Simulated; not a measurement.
# Rb3N4O9, a composed functional: a self-consistent calculation at fixed positions

Program: an electronic-structure code (development build), plane waves with its own PAW datasets. The cell is a known structure type with other elements put in, at an estimated volume. It was generated, and needn't be a real material.

## Input

Lengths are in Å, energies in eV and positions fractional. Keys for the starting density, mixing and convergence are left out.

```yaml
crystal:
  lattice:
    - [5.777341, 0.0, 0.0]
    - [-2.888671, 5.003325, 0.0]
    - [0.0, -3.335547, 7.938602]
  atoms:
    - { symbol: Rb, position: [0.0, 0.0, 0.0] }
    - { symbol: Rb, position: [0.1617, 0.3234, 0.4851] }
    - { symbol: Rb, position: [0.5749, 0.1498, 0.7247] }
    - { symbol: "N", position: [0.4245, 0.849, 0.2735] }
    - { symbol: "N", position: [0.8649, 0.7298, 0.5947] }
    - { symbol: "N", position: [0.7371, 0.4742, 0.2113] }
    - { symbol: "N", position: [0.2958, 0.5916, 0.8874] }
    - { symbol: O, position: [0.142, 0.131, 0.765] }
    - { symbol: O, position: [0.634, 0.776, 0.765] }
    - { symbol: O, position: [0.989, 0.623, 0.765] }
    - { symbol: O, position: [0.163, 0.752, 0.429] }
    - { symbol: O, position: [0.677, 0.84, 0.429] }
    - { symbol: O, position: [0.589, 0.266, 0.429] }
    - { symbol: O, position: [0.022, 0.433, 0.051] }
    - { symbol: O, position: [0.618, 0.64, 0.051] }
    - { symbol: O, position: [0.411, 0.029, 0.051] }
kpoints:
  mp_grid: { grid: [4, 4, 3], shift: [0.0, 0.5, 0.0] }
magnetization:
  spin_polarized: false
scf:
  occupations: { method: fermi_dirac }
  lower_state_search: "off"
hamiltonian:
  pseudopotentials: { kind: paw }
  xc: { exchange: r2scan, correlation: pbe }
basis:
  ecutwfc: 500
```

## Result

- Free energy: -16435.2831 eV per cell, -1027.2052 eV per atom (its zero depends on the PAW datasets)
- Energy extrapolated to zero smearing: -16435.0194 eV per cell
- Valence electrons: 101
- k-points at the start of the run: 24
- Spin: not polarised

Electrons near each atom are the smooth valence density's integral over a sphere (radii in Å: Rb 1.40, N 1.02, O 0.95). The spheres may overlap, only waves up to 11 Å⁻¹ are summed, and the values aren't ionic charges.

| Atom | Electrons |
|---|---|
| Rb 1 | 7.72 |
| Rb 2 | 7.52 |
| Rb 3 | 7.58 |
| N 4 | 3.97 |
| N 5 | 4.02 |
| N 6 | 3.91 |
| N 7 | 3.98 |
| O 8 | 5.31 |
| O 9 | 5.31 |
| O 10 | 5.31 |
| O 11 | 5.26 |
| O 12 | 5.26 |
| O 13 | 5.26 |
| O 14 | 5.24 |
| O 15 | 5.24 |
| O 16 | 5.24 |

Long-wave Fourier components of the smooth valence density, as its integral over the cell times exp(-iG·r), in electrons:

| h k l | d, Å | Re | Im |
|---|---|---|---|
| 0 0 1 | 7.939 | 1.36 | 7.88 |
| 1 0 0 | 4.896 | -0.53 | 2.12 |
| 0 1 -1 | 4.896 | -0.53 | -2.12 |
| 1 -1 0 | 4.896 | -0.53 | -2.12 |
| 0 1 0 | 4.613 | 1.74 | 8.47 |
| 1 0 -1 | 4.613 | 1.74 | -8.47 |
| 1 -1 1 | 4.613 | 1.74 | 8.47 |
| 0 0 2 | 3.969 | 7.61 | 4.45 |
| 1 0 1 | 3.830 | 2.89 | 4.33 |
| 1 -1 -1 | 3.830 | 2.89 | -4.33 |
| 0 1 -2 | 3.830 | 2.89 | -4.33 |
| 0 1 1 | 3.450 | -0.30 | 3.61 |
| 1 0 -2 | 3.450 | -0.30 | -3.61 |
| 1 -1 2 | 3.450 | -0.30 | 3.61 |

This state isn't known to be the ground state.
